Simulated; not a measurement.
# O8Ta2In2, r2SCAN: a self-consistent calculation at fixed positions

Program: an electronic-structure code (development build), plane waves with its own PAW datasets. The cell is strained, with displaced atoms. It was generated, and needn't be a real material.

## Input

Lengths are in Å, energies in eV and positions fractional. Keys for the starting density, mixing and convergence are left out.

```yaml
crystal:
  lattice:
    - [4.745339, -0.000538, -0.000416]
    - [-0.000644, 5.675535, 0.001737]
    - [-0.12645, 0.001565, 5.065684]
  atoms:
    - { symbol: O, position: [0.240767, 0.118722, 0.604345] }
    - { symbol: O, position: [0.759781, 0.116711, 0.894158] }
    - { symbol: O, position: [0.749086, 0.880744, 0.400279] }
    - { symbol: O, position: [0.23704, 0.893663, 0.105855] }
    - { symbol: O, position: [0.274481, 0.386775, 0.061859] }
    - { symbol: O, position: [0.72504, 0.390262, 0.432743] }
    - { symbol: O, position: [0.714548, 0.59702, 0.926365] }
    - { symbol: O, position: [0.260959, 0.606045, 0.561544] }
    - { symbol: Ta, position: [0.499415, 0.678411, 0.241672] }
    - { symbol: Ta, position: [0.503073, 0.3247, 0.745552] }
    - { symbol: In, position: [0.998974, 0.183789, 0.255482] }
    - { symbol: In, position: [0.990898, 0.815736, 0.742125] }
kpoints:
  mp_grid: { grid: [4, 3, 4], shift: [0.0, 0.5, 0.5] }
magnetization:
  spin_polarized: false
scf:
  occupations: { method: cold, width: 0.2987 }
  lower_state_search: "off"
hamiltonian:
  pseudopotentials: { kind: paw }
  xc: r2scan
basis:
  ecutwfc: 500
```

## Result

- Free energy: -35670.9312 eV per cell, -2972.5776 eV per atom (its zero depends on the PAW datasets)
- Energy extrapolated to zero smearing: -35670.9312 eV per cell
- Valence electrons: 100
- k-points at the start of the run: 24
- Spin: not polarised

Electrons near each atom are the smooth valence density's integral over a sphere (radii in Å: O 0.95, Ta 1.40, In 1.40). The spheres may overlap, only waves up to 11 Å⁻¹ are summed, and the values aren't ionic charges.

| Atom | Electrons |
|---|---|
| O 1 | 5.87 |
| O 2 | 5.86 |
| O 3 | 5.89 |
| O 4 | 5.84 |
| O 5 | 5.86 |
| O 6 | 5.88 |
| O 7 | 5.89 |
| O 8 | 5.84 |
| Ta 9 | 12.04 |
| Ta 10 | 12.20 |
| In 11 | 11.86 |
| In 12 | 11.81 |

Long-wave Fourier components of the smooth valence density, as the integral over the cell of the density times exp(-iG·r), in electrons:

| h k l | d, Å | Re | Im |
|---|---|---|---|
| 0 1 0 | 5.676 | -1.21 | -0.76 |
| 0 0 1 | 5.066 | -0.89 | 0.34 |
| 1 0 0 | 4.744 | -0.92 | 0.60 |
| 0 1 1 | 3.780 | 1.00 | -0.77 |
| 0 1 -1 | 3.778 | -1.50 | 0.23 |
| 1 -1 0 | 3.640 | 17.2 | -0.10 |
| 1 1 0 | 3.639 | 16.4 | -0.27 |
| 1 0 -1 | 3.507 | -0.28 | -0.30 |
| 1 0 1 | 3.420 | -2.08 | -0.12 |
| 1 -1 -1 | 2.984 | -22.5 | -0.35 |
| 1 1 -1 | 2.982 | 24.1 | -0.93 |
| 1 1 1 | 2.930 | -23.8 | -1.31 |
| 1 -1 1 | 2.929 | 24.5 | 0.85 |
| 0 2 0 | 2.838 | -10.9 | 0.29 |

This state isn't known to be the ground state.
